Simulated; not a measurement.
# Si2H4S8, a composed functional: a self-consistent calculation at fixed positions

Program: an electronic-structure code (development build), plane waves with its own PAW datasets. The cell is a known structure type with other elements put in, then strained and with its atoms displaced. It was generated, and needn't be a real material.

## Input

Lengths are in Å, energies in eV and positions fractional. Keys for the starting density, mixing and convergence are left out.

```yaml
crystal:
  lattice:
    - [0.02319, 4.865553, 4.78121]
    - [4.710055, 0.040196, 4.764204]
    - [4.739387, 4.87788, 0.010863]
  atoms:
    - { symbol: Si, position: [0.016098, 0.984312, 0.026986] }
    - { symbol: Si, position: [0.223147, 0.24971, 0.288656] }
    - { symbol: H, position: [0.620023, 0.647368, 0.619416] }
    - { symbol: H, position: [0.118158, 0.616507, 0.623616] }
    - { symbol: H, position: [0.587177, 0.659247, 0.134196] }
    - { symbol: H, position: [0.599494, 0.112877, 0.630794] }
    - { symbol: S, position: [0.393684, 0.42267, 0.35529] }
    - { symbol: S, position: [0.401288, 0.873499, 0.848724] }
    - { symbol: S, position: [0.408093, 0.398033, 0.833909] }
    - { symbol: S, position: [0.876643, 0.419005, 0.842251] }
    - { symbol: S, position: [0.83206, 0.419659, 0.369527] }
    - { symbol: S, position: [0.862522, 0.825868, 0.877152] }
    - { symbol: S, position: [0.377803, 0.839518, 0.386661] }
    - { symbol: S, position: [0.86167, 0.85309, 0.418139] }
kpoints:
  mp_grid: { grid: [3, 4, 3], shift: [0.5, 0.5, 0.5] }
magnetization:
  spin_polarized: false
scf:
  occupations: { method: gaussian, width: 0.1412 }
  lower_state_search: "off"
hamiltonian:
  pseudopotentials: { kind: paw }
  xc: { exchange: { slater: 0.11, b88: 0.89 }, correlation: pbe }
basis:
  ecutwfc: 420
```

## Result

- Free energy: -8518.6432 eV per cell, -608.4745 eV per atom (its zero depends on the PAW datasets)
- Energy extrapolated to zero smearing: -8518.5922 eV per cell
- Valence electrons: 60
- k-points at the start of the run: 18
- Spin: not polarised

Electrons near each atom are the smooth valence density's integral over a sphere (radii in Å: Si 1.40, H 0.66, S 1.32). The spheres may overlap, only waves up to 11 Å⁻¹ are summed, and the values aren't ionic charges.

| Atom | Electrons |
|---|---|
| Si 1 | 3.45 |
| Si 2 | 3.38 |
| H 3 | 0.41 |
| H 4 | 0.41 |
| H 5 | 0.43 |
| H 6 | 0.40 |
| S 7 | 5.12 |
| S 8 | 5.24 |
| S 9 | 4.98 |
| S 10 | 5.06 |
| S 11 | 5.16 |
| S 12 | 4.97 |
| S 13 | 5.16 |
| S 14 | 5.22 |

Long-wave Fourier components of the smooth valence density, as its integral over the cell times exp(-iG·r), in electrons:

| h k l | d, Å | Re | Im |
|---|---|---|---|
| 1 1 1 | 5.543 | -0.80 | -2.06 |
| 0 0 1 | 5.527 | -1.94 | 0.65 |
| 1 0 0 | 5.508 | -1.37 | 1.07 |
| 0 1 0 | 5.482 | -3.59 | 4.58 |
| 1 0 1 | 4.851 | -0.15 | -0.32 |
| 1 1 0 | 4.767 | -0.67 | -1.15 |
| 0 1 1 | 4.713 | 0.26 | 0.02 |
| 2 1 1 | 3.410 | 2.90 | -1.22 |
| 1 1 2 | 3.399 | 2.73 | 0.57 |
| 0 1 -1 | 3.390 | 2.68 | -0.58 |
| 1 -1 0 | 3.362 | 2.70 | -1.37 |
| 1 0 -1 | 3.354 | 2.75 | 0.21 |
| 1 2 1 | 3.349 | 3.75 | -1.63 |
| 2 1 2 | 2.926 | 1.79 | -2.28 |

This state isn't known to be the ground state.
